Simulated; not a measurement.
# Fe2Cl4, PBE +U: a self-consistent calculation at fixed positions

Program: an electronic-structure code (development build), plane waves with its own PAW datasets. The cell is a known structure type with other elements put in, at an estimated volume. It was generated, and needn't be a real material.

## Input

Lengths are in Å, energies in eV and positions fractional. Keys for the starting density, mixing and convergence are left out.

```yaml
crystal:
  lattice:
    - [5.80412697, 0.0, 0.0]
    - [0.0, 5.80412697, 0.0]
    - [0.0, 0.0, 3.8153526]
  atoms:
    - { symbol: Fe, position: [0.0, 0.0, 0.0], spin: 4.0 }
    - { symbol: Fe, position: [0.5, 0.5, 0.5], spin: -4.0 }
    - { symbol: Cl, position: [0.304, 0.304, 0.0] }
    - { symbol: Cl, position: [0.696, 0.696, 0.0] }
    - { symbol: Cl, position: [0.804, 0.196, 0.5] }
    - { symbol: Cl, position: [0.196, 0.804, 0.5] }
kpoints:
  mp_grid: { grid: [3, 3, 5], shift: [0.5, 0.5, 0.5] }
magnetization:
  spin_polarized: true
scf:
  occupations: { method: gaussian, width: 0.0475 }
hamiltonian:
  pseudopotentials: { kind: paw }
  xc: pbe
  hubbard:
    projectors: all-electron-ortho-atomic
    sites: [{ species: Fe, l: d, u_eff: 4.14 }]
basis:
  ecutwfc: 420
```

## Result

- Free energy: -13281.3704 eV per cell, -2213.5617 eV per atom (its zero depends on the PAW datasets)
- Energy extrapolated to zero smearing: -13281.3704 eV per cell
- Valence electrons: 60
- k-points at the start of the run: 12
- Spin: collinear
- Total spin moment of the cell: about 0.0 μB

Electrons near each atom are the smooth valence density's integral over a sphere (radii in Å: Fe 1.40, Cl 1.28). The spheres may overlap, only waves up to 11 Å⁻¹ are summed, and the values aren't ionic charges. The spin moments are the program's own, from other spheres that don't overlap.

| Atom | Electrons | Spin moment, μB |
|---|---|---|
| Fe 1 | 14.98 | 3.59 |
| Fe 2 | 14.98 | -3.59 |
| Cl 3 | 6.27 | -0.02 |
| Cl 4 | 6.27 | -0.02 |
| Cl 5 | 6.27 | 0.02 |
| Cl 6 | 6.27 | 0.02 |

Long-wave Fourier components of the smooth valence density, as the integral over the cell of the density times exp(-iG·r), in electrons:

| h k l | d, Å | Re | Im |
|---|---|---|---|
| 1 1 0 | 4.104 | 27.8 | 0.00 |
| 1 -1 0 | 4.104 | 27.8 | 0.00 |
| 0 1 1 | 3.188 | 18.1 | 0.00 |
| 0 1 -1 | 3.188 | 18.1 | 0.00 |
| 1 0 1 | 3.188 | 18.1 | 0.00 |
| 1 0 -1 | 3.188 | 18.1 | 0.00 |
| 0 2 0 | 2.902 | 11.8 | 0.00 |
| 2 0 0 | 2.902 | 11.8 | 0.00 |
| 1 1 1 | 2.794 | -11.1 | 0.00 |
| 1 1 -1 | 2.794 | -11.1 | 0.00 |
| 1 -1 1 | 2.794 | 11.1 | 0.00 |
| 1 -1 -1 | 2.794 | 11.1 | 0.00 |
| 1 2 0 | 2.596 | 6.73 | 0.00 |
| 1 -2 0 | 2.596 | -6.73 | 0.00 |

This state isn't known to be the ground state.
